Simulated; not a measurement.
# Y3Co9, PBE: a self-consistent calculation at fixed positions

Program: an electronic-structure code (development build), plane waves with its own PAW datasets. The cell matches entry 2310314 of the Crystallography Open Database, at 1.042 times its volume per atom.

## Input

Lengths are in Å, energies in eV and positions fractional. Keys for the starting density, mixing and convergence are left out.

```yaml
crystal:
  lattice:
    - [5.088543, 0.0, 0.0]
    - [-2.544272, 4.40681, 0.0]
    - [-2.544272, 1.468937, 8.244382]
  atoms:
    - { symbol: "Y", position: [0.0, 0.0, 0.0] }
    - { symbol: Co, position: [0.5, 0.5, 0.5] }
    - { symbol: "Y", position: [0.1399, 0.8601, 0.4197] }
    - { symbol: "Y", position: [0.8601, 0.1399, 0.5803] }
    - { symbol: Co, position: [0.3328, 0.6672, 0.9984] }
    - { symbol: Co, position: [0.6672, 0.3328, 0.0016] }
    - { symbol: Co, position: [0.5893, 0.4107, 0.2409] }
    - { symbol: Co, position: [0.5893, 0.9377, 0.2409] }
    - { symbol: Co, position: [0.0623, 0.4107, 0.2409] }
    - { symbol: Co, position: [0.4107, 0.5893, 0.7591] }
    - { symbol: Co, position: [0.9377, 0.5893, 0.7591] }
    - { symbol: Co, position: [0.4107, 0.0623, 0.7591] }
kpoints:
  mp_grid: { grid: [4, 4, 3], shift: [0.5, 0.5, 0.0] }
magnetization:
  spin_polarized: false
scf:
  occupations: { method: gaussian, width: 0.1162 }
  lower_state_search: "off"
hamiltonian:
  pseudopotentials: { kind: paw }
  xc: pbe
basis:
  ecutwfc: 420
```

## Result

- Free energy: -57681.8595 eV per cell, -4806.8216 eV per atom (its zero depends on the PAW datasets)
- Energy extrapolated to zero smearing: -57681.7659 eV per cell
- Valence electrons: 186
- k-points at the start of the run: 16
- Spin: not polarised

Electrons near each atom are the smooth valence density's integral over a sphere (radii in Å: Y 1.40, Co 1.39). The spheres may overlap, only waves up to 11 Å⁻¹ are summed, and the values aren't ionic charges.

| Atom | Electrons |
|---|---|
| Y 1 | 8.91 |
| Co 2 | 16.62 |
| Y 3 | 9.02 |
| Y 4 | 9.02 |
| Co 5 | 16.75 |
| Co 6 | 16.75 |
| Co 7 | 16.74 |
| Co 8 | 16.75 |
| Co 9 | 16.75 |
| Co 10 | 16.74 |
| Co 11 | 16.75 |
| Co 12 | 16.75 |

Long-wave Fourier components of the smooth valence density, as its integral over the cell times exp(-iG·r), in electrons:

| h k l | d, Å | Re | Im |
|---|---|---|---|
| 0 0 1 | 8.244 | 14.5 | 0.00 |
| 1 0 0 | 4.338 | -34.7 | 0.00 |
| 1 -1 -1 | 4.338 | -34.7 | 0.00 |
| 0 1 0 | 4.338 | -34.7 | 0.00 |
| 0 1 1 | 4.151 | -16.6 | 0.00 |
| 1 0 -1 | 4.151 | -16.6 | 0.00 |
| 1 -1 0 | 4.151 | -16.6 | 0.00 |
| 0 0 2 | 4.122 | -27.8 | 0.00 |
| 0 1 -1 | 3.589 | 12.3 | 0.00 |
| 1 0 1 | 3.589 | 12.3 | 0.00 |
| 1 -1 -2 | 3.589 | 12.3 | 0.00 |
| 0 1 2 | 3.290 | -6.53 | 0.00 |
| 1 -1 1 | 3.290 | -6.53 | 0.00 |
| 1 0 -2 | 3.290 | -6.53 | 0.00 |

This state isn't known to be the ground state.
